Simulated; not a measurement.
# Co2Na2F6, a composed functional: a self-consistent calculation at fixed positions

Program: an electronic-structure code (development build), plane waves with its own PAW datasets. The cell is a known structure type with other elements put in, at an estimated volume. It was generated, and needn't be a real material.

## Input

Lengths are in Å, energies in eV and positions fractional. Keys for the starting density, mixing and convergence are left out.

```yaml
crystal:
  lattice:
    - [3.028002, 0.0, 0.0]
    - [1.514001, -5.02438, 0.0]
    - [0.0, 0.0, -7.390387]
  atoms:
    - { symbol: Co, position: [0.0, 0.0, 0.0] }
    - { symbol: Co, position: [0.0, 0.0, 0.5] }
    - { symbol: Na, position: [0.254, 0.492, 0.75] }
    - { symbol: Na, position: [0.746, 0.508, 0.25] }
    - { symbol: F, position: [0.9276, 0.1448, 0.75] }
    - { symbol: F, position: [0.0724, 0.8552, 0.25] }
    - { symbol: F, position: [0.6273, 0.7454, 0.9424] }
    - { symbol: F, position: [0.3727, 0.2546, 0.4424] }
    - { symbol: F, position: [0.3727, 0.2546, 0.0576] }
    - { symbol: F, position: [0.6273, 0.7454, 0.5576] }
kpoints:
  mp_grid: { grid: [6, 4, 3], shift: [0.0, 0.5, 0.5] }
magnetization:
  spin_polarized: false
scf:
  occupations: { method: fermi_dirac, width: 0.0454 }
  lower_state_search: "off"
hamiltonian:
  pseudopotentials: { kind: paw }
  xc: { exchange: slater, correlation: pbe }
basis:
  ecutwfc: 420
```

## Result

- Free energy: -17685.1450 eV per cell, -1768.5145 eV per atom (its zero depends on the PAW datasets)
- Energy extrapolated to zero smearing: -17685.0861 eV per cell
- Valence electrons: 94
- k-points at the start of the run: 24
- Spin: not polarised

Electrons near each atom are the smooth valence density's integral over a sphere (radii in Å: Co 1.39, Na 1.40, F 0.96). The spheres may overlap, only waves up to 11 Å⁻¹ are summed, and the values aren't ionic charges.

| Atom | Electrons |
|---|---|
| Co 1 | 16.89 |
| Co 2 | 16.89 |
| Na 3 | 8.36 |
| Na 4 | 8.36 |
| F 5 | 6.66 |
| F 6 | 6.66 |
| F 7 | 6.64 |
| F 8 | 6.64 |
| F 9 | 6.64 |
| F 10 | 6.64 |

Long-wave Fourier components of the smooth valence density, as its integral over the cell times exp(-iG·r), in electrons:

| h k l | d, Å | Re | Im |
|---|---|---|---|
| 0 1 0 | 5.024 | 21.5 | 0.00 |
| 0 1 1 | 4.155 | 1.77 | 0.00 |
| 0 1 -1 | 4.155 | -1.77 | 0.00 |
| 0 0 2 | 3.695 | 18.8 | 0.00 |
| 0 1 2 | 2.977 | 30.9 | 0.00 |
| 0 1 -2 | 2.977 | 30.9 | 0.00 |
| 1 0 0 | 2.899 | 18.9 | 0.00 |
| 1 1 0 | 2.899 | 18.9 | 0.00 |
| 1 0 1 | 2.699 | 3.05 | 0.00 |
| 1 0 -1 | 2.699 | -3.05 | 0.00 |
| 1 1 1 | 2.699 | -3.05 | 0.00 |
| 1 1 -1 | 2.699 | 3.05 | 0.00 |
| 0 2 0 | 2.512 | 13.1 | 0.00 |
| 0 2 1 | 2.378 | 8.14 | 0.00 |

This state isn't known to be the ground state.
